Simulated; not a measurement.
# PHf, r2SCAN: a self-consistent calculation at fixed positions

Program: an electronic-structure code (development build), plane waves with its own PAW datasets. The cell is a known structure type with other elements put in, at an estimated volume. It was generated, and needn't be a real material.

## Input

Lengths are in Å, energies in eV and positions fractional. Keys for the starting density, mixing and convergence are left out.

```yaml
crystal:
  lattice:
    - [0.0, 2.622057, 2.622057]
    - [2.622057, 0.0, 2.622057]
    - [2.622057, 2.622057, 0.0]
  atoms:
    - { symbol: P, position: [0.0, 0.0, 0.0] }
    - { symbol: Hf, position: [0.5, 0.5, 0.5] }
kpoints:
  mp_grid: { grid: [6, 6, 6], shift: [0.0, 0.0, 0.0] }
magnetization:
  spin_polarized: false
scf:
  occupations: { method: fermi_dirac }
  lower_state_search: "off"
hamiltonian:
  pseudopotentials: { kind: paw }
  xc: r2scan
basis:
  ecutwfc: 500
```

## Result

- Free energy: -16494.9502 eV per cell, -8247.4751 eV per atom (its zero depends on the PAW datasets)
- Energy extrapolated to zero smearing: -16494.9309 eV per cell
- Valence electrons: 31
- k-points at the start of the run: 16
- Spin: not polarised

Electrons near each atom are the smooth valence density's integral over a sphere (radii in Å: P 1.39, Hf 1.40). The spheres may overlap, only waves up to 11 Å⁻¹ are summed, and the values aren't ionic charges.

| Atom | Electrons |
|---|---|
| P 1 | 4.99 |
| Hf 2 | 24.04 |

Long-wave Fourier components of the smooth valence density, as the integral over the cell of the density times exp(-iG·r), in electrons:

| h k l | d, Å | Re | Im |
|---|---|---|---|
| 0 0 1 | 3.028 | -15.6 | 0.00 |
| 0 1 0 | 3.028 | -15.6 | 0.00 |
| 1 0 0 | 3.028 | -15.6 | 0.00 |
| 1 1 1 | 3.028 | -15.6 | 0.00 |
| 0 1 1 | 2.622 | 17.0 | 0.00 |
| 1 0 1 | 2.622 | 17.0 | 0.00 |
| 1 1 0 | 2.622 | 17.0 | 0.00 |
| 0 1 -1 | 1.854 | 11.1 | 0.00 |
| 1 0 -1 | 1.854 | 11.1 | 0.00 |
| 1 1 2 | 1.854 | 11.1 | 0.00 |
| 1 2 1 | 1.854 | 11.1 | 0.00 |
| 1 -1 0 | 1.854 | 11.1 | 0.00 |
| 2 1 1 | 1.854 | 11.1 | 0.00 |
| 0 1 2 | 1.581 | -8.86 | 0.00 |

This state isn't known to be the ground state.
